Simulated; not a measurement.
# Li2DyNi, r2SCAN +U with spin-orbit coupling: a self-consistent calculation at fixed positions

Program: an electronic-structure code (development build), plane waves with its own PAW datasets. The cell is a known structure type with other elements put in, then strained and with its atoms displaced. It was generated, and needn't be a real material.

## Input

Lengths are in Å, energies in eV and positions fractional. Keys for the starting density, mixing and convergence are left out.

```yaml
crystal:
  lattice:
    - [0.027897, 3.076243, 3.05628]
    - [3.121078, -0.005083, 3.08926]
    - [3.123903, 3.112047, -0.007907]
  atoms:
    - { symbol: Li, position: [0.445779, 0.538216, 0.497411] }
    - { symbol: Dy, position: [0.997203, 0.978107, 0.012761] }
    - { symbol: Ni, position: [0.771401, 0.74879, 0.747858] }
    - { symbol: Li, position: [0.258482, 0.241764, 0.260521] }
kpoints:
  mp_grid: { grid: [5, 5, 5], shift: [0.0, 0.5, 0.0] }
magnetization:
  noncollinear: true
  spin_orbit: true
scf:
  occupations: { method: fermi_dirac }
hamiltonian:
  pseudopotentials: { kind: paw_fr }
  xc: r2scan
  hubbard:
    projectors: all-electron-ortho-atomic
    sites: [{ species: Dy, l: f, u: 1.95, j: 0.61 }]
basis:
  ecutwfc: 500
```

## Result

- Free energy: -16846.6426 eV per cell, -4211.6606 eV per atom (its zero depends on the PAW datasets)
- Energy extrapolated to zero smearing: -16846.5555 eV per cell
- Valence electrons: 44
- k-points at the start of the run: 63
- Spin: spinor wavefunctions, with every site's spin moment under 0.01 μB

Electrons near each atom are the smooth valence density's integral over a sphere (radii in Å: Li 1.40, Dy 1.40, Ni 1.38). The spheres may overlap, only waves up to 11 Å⁻¹ are summed, and the values aren't ionic charges.

| Atom | Electrons |
|---|---|
| Li 1 | 3.03 |
| Dy 2 | 18.03 |
| Ni 3 | 17.73 |
| Li 4 | 3.00 |

Eigenvalues of the Hubbard occupation matrices (spin and orbital together):

- Dy 2 4f: 0.03 0.03 0.04 0.04 0.64 0.64 1.00 1.00 1.00 1.00 1.00 1.00 1.00 1.00

Long-wave Fourier components of the smooth valence density, as its integral over the cell times exp(-iG·r), in electrons:

| h k l | d, Å | Re | Im |
|---|---|---|---|
| 0 0 1 | 3.590 | 11.6 | 11.6 |
| 0 1 0 | 3.586 | 11.9 | 15.1 |
| 1 1 1 | 3.578 | 10.4 | -11.8 |
| 1 0 0 | 3.535 | 13.9 | 12.1 |
| 0 1 1 | 3.108 | -1.02 | 0.04 |
| 1 0 1 | 3.096 | -0.99 | 1.77 |
| 1 1 0 | 3.076 | -1.01 | 3.92 |
| 1 1 2 | 2.205 | 23.9 | -1.18 |
| 0 1 -1 | 2.197 | 23.6 | 1.81 |
| 1 2 1 | 2.196 | 23.6 | 0.64 |
| 1 -1 0 | 2.183 | 23.4 | -2.06 |
| 1 0 -1 | 2.178 | 23.5 | -0.20 |
| 2 1 1 | 2.168 | 23.1 | -1.36 |
| 1 2 2 | 1.879 | 7.23 | 9.62 |

A later search on this cell and these settings reached a state 1166 meV per atom lower, so the state above isn't the ground state. An open f shell has many self-consistent states, and a run often ends in a higher one.
